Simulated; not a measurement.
# IrCo3N, PBE: a self-consistent calculation at fixed positions

Program: an electronic-structure code (development build), plane waves with its own PAW datasets. The cell is a known structure type with other elements put in, then strained and with its atoms displaced. It was generated, and needn't be a real material.

## Input

Lengths are in Å, energies in eV and positions fractional. Keys for the starting density, mixing and convergence are left out.

```yaml
crystal:
  lattice:
    - [3.833544, 0.070049, 0.033997]
    - [0.070049, 3.812756, 0.051439]
    - [0.033997, 0.051439, 3.820146]
  atoms:
    - { symbol: Ir, position: [0.949184, 0.037061, 0.049321] }
    - { symbol: Co, position: [0.968444, 0.492776, 0.495068] }
    - { symbol: Co, position: [0.505901, 0.971643, 0.512091] }
    - { symbol: Co, position: [0.512261, 0.504849, 0.000641] }
    - { symbol: "N", position: [0.473908, 0.535196, 0.539108] }
kpoints:
  mp_grid: { grid: [5, 5, 5], shift: [0.5, 0.5, 0.0] }
magnetization:
  spin_polarized: false
scf:
  occupations: { method: fermi_dirac }
  lower_state_search: "off"
hamiltonian:
  pseudopotentials: { kind: paw }
  xc: pbe
basis:
  ecutwfc: 420
```

## Result

- Free energy: -27695.9440 eV per cell, -5539.1888 eV per atom (its zero depends on the PAW datasets)
- Energy extrapolated to zero smearing: -27695.7820 eV per cell
- Valence electrons: 73
- k-points at the start of the run: 63
- Spin: not polarised

Electrons near each atom are the smooth valence density's integral over a sphere (radii in Å: Ir 1.40, Co 1.39, N 1.02). The spheres may overlap, only waves up to 11 Å⁻¹ are summed, and the values aren't ionic charges.

| Atom | Electrons |
|---|---|
| Ir 1 | 15.96 |
| Co 2 | 17.29 |
| Co 3 | 17.60 |
| Co 4 | 17.44 |
| N 5 | 5.28 |

Long-wave Fourier components of the smooth valence density, as its integral over the cell times exp(-iG·r), in electrons:

| h k l | d, Å | Re | Im |
|---|---|---|---|
| 1 0 0 | 3.831 | -6.47 | 7.55 |
| 0 0 1 | 3.819 | -6.10 | -2.19 |
| 0 1 0 | 3.810 | -6.13 | 0.33 |
| 1 1 0 | 2.752 | 0.45 | -5.31 |
| 0 1 1 | 2.733 | -1.55 | -6.00 |
| 1 0 1 | 2.728 | 0.29 | -3.28 |
| 1 0 -1 | 2.682 | -1.85 | 5.79 |
| 0 1 -1 | 2.662 | 0.23 | -1.75 |
| 1 -1 0 | 2.654 | -1.26 | 5.92 |
| 1 1 1 | 2.267 | 35.6 | 1.65 |
| 1 1 -1 | 2.200 | 34.2 | 5.46 |
| 1 -1 -1 | 2.186 | 33.0 | 2.91 |
| 1 -1 1 | 2.172 | 34.0 | -0.36 |
| 2 0 0 | 1.916 | 32.7 | 5.20 |

This state isn't known to be the ground state.
